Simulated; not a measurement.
# Cu2PbLu, PBE: a self-consistent calculation at fixed positions

Program: an electronic-structure code (development build), plane waves with its own PAW datasets. The cell is a known structure type with other elements put in, then strained and with its atoms displaced. It was generated, and needn't be a real material.

## Input

Lengths are in Å, energies in eV and positions fractional. Keys for the starting density, mixing and convergence are left out.

```yaml
crystal:
  lattice:
    - [-0.002668, 3.386304, 3.381855]
    - [3.39484, -0.001203, 3.38039]
    - [3.392849, 3.382848, 0.000788]
  atoms:
    - { symbol: Cu, position: [0.246108, 0.254924, 0.24548] }
    - { symbol: Cu, position: [0.760056, 0.737655, 0.762901] }
    - { symbol: Pb, position: [0.054307, 0.029508, 0.98129] }
    - { symbol: Lu, position: [0.483584, 0.496194, 0.48339] }
kpoints:
  mp_grid: { grid: [5, 5, 5], shift: [0.0, 0.5, 0.5] }
magnetization:
  spin_polarized: false
scf:
  occupations: { method: fermi_dirac, width: 0.0255 }
  lower_state_search: "off"
hamiltonian:
  pseudopotentials: { kind: paw }
  xc: pbe
basis:
  ecutwfc: 420
```

## Result

- Free energy: -39889.2636 eV per cell, -9972.3159 eV per atom (its zero depends on the PAW datasets)
- Energy extrapolated to zero smearing: -39889.2610 eV per cell
- Valence electrons: 77
- k-points at the start of the run: 63
- Spin: not polarised

Electrons near each atom are the smooth valence density's integral over a sphere (radii in Å: Cu 1.40, Pb 1.40, Lu 1.40). The spheres may overlap, only waves up to 11 Å⁻¹ are summed, and the values aren't ionic charges.

| Atom | Electrons |
|---|---|
| Cu 1 | 18.51 |
| Cu 2 | 18.51 |
| Pb 3 | 12.18 |
| Lu 4 | 22.87 |

Long-wave Fourier components of the smooth valence density, as its integral over the cell times exp(-iG·r), in electrons:

| h k l | d, Å | Re | Im |
|---|---|---|---|
| 1 0 0 | 3.914 | -9.14 | -5.21 |
| 0 1 0 | 3.912 | -12.0 | -2.25 |
| 1 1 1 | 3.910 | -11.8 | -8.22 |
| 0 0 1 | 3.909 | -8.29 | -0.99 |
| 0 1 1 | 3.395 | -4.10 | 1.89 |
| 1 0 1 | 3.385 | -4.38 | 3.35 |
| 1 1 0 | 3.381 | -5.25 | -1.98 |
| 1 -1 0 | 2.399 | 45.9 | -0.81 |
| 1 0 -1 | 2.396 | 45.6 | -2.33 |
| 1 1 2 | 2.396 | 45.0 | 1.97 |
| 1 2 1 | 2.395 | 44.7 | 0.59 |
| 2 1 1 | 2.393 | 43.7 | -0.08 |
| 0 1 -1 | 2.391 | 45.6 | -1.57 |
| 1 -1 -1 | 2.047 | -9.60 | -0.84 |

This state isn't known to be the ground state.
